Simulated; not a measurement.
# O8I2Pr2Bi4, PBE: a self-consistent calculation at fixed positions

Program: an electronic-structure code (development build), plane waves with its own PAW datasets. The cell is strained, with displaced atoms. It was generated, and needn't be a real material.

## Input

Lengths are in Å, energies in eV and positions fractional. Keys for the starting density, mixing and convergence are left out.

```yaml
crystal:
  lattice:
    - [7.887274, 0.046464, 0.080601]
    - [0.023232, 3.928033, 0.120287]
    - [0.09767, 0.291518, 9.583996]
  atoms:
    - { symbol: O, position: [0.242484, 0.992474, 0.84581] }
    - { symbol: O, position: [0.742878, 0.015869, 0.846722] }
    - { symbol: O, position: [0.995902, 0.50349, 0.845742] }
    - { symbol: O, position: [0.502229, 0.452393, 0.856881] }
    - { symbol: O, position: [0.246072, 0.995872, 0.147809] }
    - { symbol: O, position: [0.75372, 0.012292, 0.15666] }
    - { symbol: O, position: [0.997731, 0.487053, 0.143105] }
    - { symbol: O, position: [0.507953, 0.508212, 0.146004] }
    - { symbol: I, position: [0.986996, 0.97522, 0.499238] }
    - { symbol: I, position: [0.494575, 0.002407, 0.503699] }
    - { symbol: Pr, position: [0.003578, 0.005051, 0.992229] }
    - { symbol: Pr, position: [0.494496, 0.960162, 0.002842] }
    - { symbol: Bi, position: [0.255383, 0.474859, 0.742721] }
    - { symbol: Bi, position: [0.727421, 0.449352, 0.735452] }
    - { symbol: Bi, position: [0.272298, 0.486995, 0.269278] }
    - { symbol: Bi, position: [0.744615, 0.468706, 0.254419] }
kpoints:
  mp_grid: { grid: [3, 5, 2], shift: [0.5, 0.5, 0.0] }
magnetization:
  spin_polarized: false
scf:
  occupations: { method: fermi_dirac }
  lower_state_search: "off"
hamiltonian:
  pseudopotentials: { kind: paw }
  xc: pbe
basis:
  ecutwfc: 420
```

## Result

- Free energy: -83027.4510 eV per cell, -5189.2157 eV per atom (its zero depends on the PAW datasets)
- Energy extrapolated to zero smearing: -83026.9722 eV per cell
- Valence electrons: 168
- k-points at the start of the run: 16
- Spin: not polarised

Electrons near each atom are the smooth valence density's integral over a sphere (radii in Å: O 0.95, I 1.40, Pr 1.40, Bi 1.40). The spheres may overlap, only waves up to 11 Å⁻¹ are summed, and the values aren't ionic charges.

| Atom | Electrons |
|---|---|
| O 1 | 5.73 |
| O 2 | 5.75 |
| O 3 | 5.65 |
| O 4 | 5.75 |
| O 5 | 5.66 |
| O 6 | 5.72 |
| O 7 | 5.63 |
| O 8 | 5.77 |
| I 9 | 15.12 |
| I 10 | 15.14 |
| Pr 11 | 10.45 |
| Pr 12 | 10.55 |
| Bi 13 | 12.80 |
| Bi 14 | 12.95 |
| Bi 15 | 12.67 |
| Bi 16 | 12.87 |

Long-wave Fourier components of the smooth valence density, as the integral over the cell of the density times exp(-iG·r), in electrons:

| h k l | d, Å | Re | Im |
|---|---|---|---|
| 0 0 1 | 9.569 | 15.0 | 0.93 |
| 1 0 0 | 7.886 | -4.22 | 0.75 |
| 1 0 1 | 6.146 | 1.06 | -0.29 |
| 1 0 -1 | 6.027 | -0.34 | -0.88 |
| 0 0 2 | 4.785 | -12.2 | 0.04 |
| 1 0 2 | 4.127 | 5.38 | 0.49 |
| 1 0 -2 | 4.055 | 0.16 | -1.87 |
| 2 0 0 | 3.943 | 1.23 | 1.80 |
| 0 1 0 | 3.922 | 1.24 | -6.00 |
| 0 1 1 | 3.709 | -4.22 | -0.05 |
| 2 0 1 | 3.671 | -1.34 | -2.78 |
| 2 0 -1 | 3.620 | -9.81 | -3.86 |
| 0 1 -1 | 3.554 | -9.66 | -1.68 |
| 1 1 0 | 3.527 | 6.68 | 1.66 |

This state isn't known to be the ground state. Spin polarisation was switched off, and a magnetic state may lie much lower.
